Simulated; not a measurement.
# V2F6Rb2, PBEsol +U: a self-consistent calculation at fixed positions

Program: an electronic-structure code (development build), plane waves with its own PAW datasets. The cell is a known structure type with other elements put in, at an estimated volume. It was generated, and needn't be a real material.

## Input

Lengths are in Å, energies in eV and positions fractional. Keys for the starting density, mixing and convergence are left out.

```yaml
crystal:
  lattice:
    - [4.17482126, 0.0, 0.0]
    - [0.0, 4.17482126, 0.0]
    - [0.0, 0.0, 8.34964252]
  atoms:
    - { symbol: V, position: [0.0, 0.0, 0.0], spin: -0.42 }
    - { symbol: V, position: [0.0, 0.0, 0.5], spin: 4.0 }
    - { symbol: F, position: [0.5, 0.0, 0.0] }
    - { symbol: F, position: [0.5, 0.0, 0.5] }
    - { symbol: F, position: [0.0, 0.5, 0.0] }
    - { symbol: F, position: [0.0, 0.5, 0.5] }
    - { symbol: F, position: [0.0, 0.0, 0.25] }
    - { symbol: F, position: [0.0, 0.0, 0.75] }
    - { symbol: Rb, position: [0.5, 0.5, 0.25] }
    - { symbol: Rb, position: [0.5, 0.5, 0.75] }
kpoints:
  mp_grid: { grid: [4, 4, 2], shift: [0.5, 0.5, 0.5] }
magnetization:
  spin_polarized: true
scf:
  occupations: { method: fermi_dirac }
hamiltonian:
  pseudopotentials: { kind: paw }
  xc: pbesol
  hubbard:
    projectors: all-electron-ortho-atomic
    sites: [{ species: V, l: d, u_eff: 6.53 }]
basis:
  ecutwfc: 420
```

## Result

- Free energy: -17013.1167 eV per cell, -1701.3117 eV per atom (its zero depends on the PAW datasets)
- Valence electrons: 86
- Spin: collinear
- Total spin moment of the cell: about 0.0 μB

Electrons near each atom are the smooth valence density's integral over a sphere (radii in Å: V 1.40, F 0.96, Rb 1.40). The spheres may overlap, only waves up to 11 Å⁻¹ are summed, and the values aren't ionic charges. The spin moments are the program's own, from other spheres that don't overlap.

| Atom | Electrons | Spin moment, μB |
|---|---|---|
| V 1 | 12.20 | -2.27 |
| V 2 | 12.20 | 2.27 |
| F 3 | 6.74 | -0.01 |
| F 4 | 6.74 | 0.01 |
| F 5 | 6.74 | -0.01 |
| F 6 | 6.74 | 0.01 |
| F 7 | 6.74 | 0.00 |
| F 8 | 6.74 | 0.00 |
| Rb 9 | 7.48 | 0.00 |
| Rb 10 | 7.48 | 0.00 |

Long-wave Fourier components of the smooth valence density, as its integral over the cell times exp(-iG·r), in electrons:

| h k l | d, Å | Re | Im |
|---|---|---|---|
| 0 0 2 | 4.175 | 20.8 | 0.00 |
| 0 1 0 | 4.175 | 20.8 | 0.00 |
| 1 0 0 | 4.175 | 20.8 | 0.00 |
| 0 1 2 | 2.952 | 13.7 | 0.00 |
| 0 1 -2 | 2.952 | 13.7 | 0.00 |
| 1 0 2 | 2.952 | 13.7 | 0.00 |
| 1 0 -2 | 2.952 | 13.7 | 0.00 |
| 1 1 0 | 2.952 | 13.7 | 0.00 |
| 1 -1 0 | 2.952 | 13.7 | 0.00 |
| 1 1 2 | 2.410 | -20.3 | 0.00 |
| 1 1 -2 | 2.410 | -20.3 | 0.00 |
| 1 -1 2 | 2.410 | -20.3 | 0.00 |
| 1 -1 -2 | 2.410 | -20.3 | 0.00 |
| 0 0 4 | 2.087 | 41.4 | 0.00 |

This state isn't known to be the ground state.
